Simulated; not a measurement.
# CsAg5S3, a composed functional: a self-consistent calculation at fixed positions

Program: an electronic-structure code (development build), plane waves with its own PAW datasets. The cell is a crystal's, with a point defect. It was generated, and needn't be a real material.

## Input

Lengths are in Å, energies in eV and positions fractional. Keys for the starting density, mixing and convergence are left out.

```yaml
crystal:
  lattice:
    - [4.257767, 0.038732, 0.021265]
    - [0.038732, 4.336581, -0.006283]
    - [0.055423, -0.016376, 11.159965]
  atoms:
    - { symbol: Cs, position: [0.505375, 0.481274, 0.507992] }
    - { symbol: Ag, position: [0.463479, 0.470399, 0.011497] }
    - { symbol: Ag, position: [0.005433, 0.9941, 0.998266] }
    - { symbol: Ag, position: [0.029228, 0.537884, 0.190948] }
    - { symbol: Ag, position: [0.537003, 0.002423, 0.208547] }
    - { symbol: S, position: [0.996736, 0.481467, 0.802366] }
    - { symbol: Ag, position: [0.491018, 0.00307, 0.800364] }
    - { symbol: S, position: [0.003502, 0.024474, 0.319027] }
    - { symbol: S, position: [0.983968, 0.000836, 0.679264] }
kpoints:
  mp_grid: { grid: [4, 4, 2], shift: [0.0, 0.5, 0.0] }
magnetization:
  spin_polarized: false
scf:
  occupations: { method: gaussian, width: 0.1358 }
  lower_state_search: "off"
hamiltonian:
  pseudopotentials: { kind: paw }
  xc: { exchange: r2scan, correlation: pbesol }
total_charge: 1
basis:
  ecutwfc: 500
```

## Result

- Free energy: -46494.5215 eV per cell, -5166.0579 eV per atom (its zero depends on the PAW datasets)
- Energy extrapolated to zero smearing: -46494.4948 eV per cell
- Valence electrons: 121
- k-points at the start of the run: 16
- Spin: not polarised

Electrons near each atom are the smooth valence density's integral over a sphere (radii in Å: Cs 1.40, Ag 1.40, S 1.32). The spheres may overlap, only waves up to 11 Å⁻¹ are summed, and the values aren't ionic charges.

| Atom | Electrons |
|---|---|
| Cs 1 | 6.67 |
| Ag 2 | 17.91 |
| Ag 3 | 17.87 |
| Ag 4 | 17.99 |
| Ag 5 | 18.05 |
| S 6 | 5.01 |
| Ag 7 | 17.95 |
| S 8 | 5.33 |
| S 9 | 5.15 |

Long-wave Fourier components of the smooth valence density, as its integral over the cell times exp(-iG·r), in electrons:

| h k l | d, Å | Re | Im |
|---|---|---|---|
| 0 0 1 | 11.159 | 42.6 | -12.9 |
| 0 0 2 | 5.580 | -10.5 | -9.53 |
| 0 1 0 | 4.336 | 15.1 | -0.90 |
| 1 0 0 | 4.257 | -7.90 | -3.61 |
| 0 1 -1 | 4.046 | 0.63 | -11.1 |
| 0 1 1 | 4.037 | 6.76 | 10.3 |
| 1 0 1 | 3.991 | 0.81 | -14.0 |
| 1 0 -1 | 3.964 | -0.90 | 4.95 |
| 0 0 3 | 3.720 | -6.54 | 4.32 |
| 0 1 -2 | 3.429 | -20.5 | -14.9 |
| 0 1 2 | 3.419 | -15.6 | 7.13 |
| 1 0 2 | 3.401 | 3.22 | -9.98 |
| 1 0 -2 | 3.368 | 2.99 | 2.12 |
| 1 1 0 | 3.066 | -6.59 | 12.8 |

This state isn't known to be the ground state.
